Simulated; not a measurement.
# NiI2, PBE: a self-consistent calculation at fixed positions

Program: an electronic-structure code (development build), plane waves with its own PAW datasets. The cell is a known structure type with other elements put in, at an estimated volume. It was generated, and needn't be a real material.

## Input

Lengths are in Å, energies in eV and positions fractional. Keys for the starting density, mixing and convergence are left out.

```yaml
crystal:
  lattice:
    - [4.316302, 0.0, 0.0]
    - [-2.158151, 3.738032, 0.0]
    - [0.0, 0.0, 6.611381]
  atoms:
    - { symbol: Ni, position: [0.0, 0.0, 0.0] }
    - { symbol: I, position: [0.33333, 0.66667, 0.265] }
    - { symbol: I, position: [0.66667, 0.33333, 0.735] }
kpoints:
  mp_grid: { grid: [5, 5, 3], shift: [0.0, 0.0, 0.0] }
magnetization:
  spin_polarized: false
scf:
  occupations: { method: methfessel_paxton, width: 0.0445 }
  lower_state_search: "off"
hamiltonian:
  pseudopotentials: { kind: paw }
  xc: pbe
basis:
  ecutwfc: 420
```

## Result

- Free energy: -20864.6069 eV per cell, -6954.8690 eV per atom (its zero depends on the PAW datasets)
- Energy extrapolated to zero smearing: -20864.6068 eV per cell
- Valence electrons: 52
- k-points at the start of the run: 12
- Spin: not polarised

Electrons near each atom are the smooth valence density's integral over a sphere (radii in Å: Ni 1.38, I 1.40). The spheres may overlap, only waves up to 11 Å⁻¹ are summed, and the values aren't ionic charges.

| Atom | Electrons |
|---|---|
| Ni 1 | 16.87 |
| I 2 | 14.96 |
| I 3 | 14.96 |

Long-wave Fourier components of the smooth valence density, as the integral over the cell of the density times exp(-iG·r), in electrons:

| h k l | d, Å | Re | Im |
|---|---|---|---|
| 0 0 1 | 6.611 | 14.0 | 0.00 |
| 1 0 0 | 3.738 | 2.91 | 0.00 |
| 1 -1 0 | 3.738 | 2.91 | 0.00 |
| 0 1 0 | 3.738 | 2.91 | 0.00 |
| 0 0 2 | 3.306 | -7.30 | 0.00 |
| 1 0 1 | 3.254 | -3.54 | 0.00 |
| 1 0 -1 | 3.254 | 33.6 | 0.00 |
| 1 -1 1 | 3.254 | 33.6 | 0.00 |
| 1 -1 -1 | 3.254 | -3.54 | 0.00 |
| 0 1 1 | 3.254 | 33.6 | 0.00 |
| 0 1 -1 | 3.254 | -3.54 | 0.00 |
| 1 0 2 | 2.476 | 23.1 | 0.00 |
| 1 0 -2 | 2.476 | 17.7 | 0.00 |
| 1 -1 2 | 2.476 | 17.7 | 0.00 |

This state isn't known to be the ground state. Spin polarisation was switched off, and a magnetic state may lie much lower.
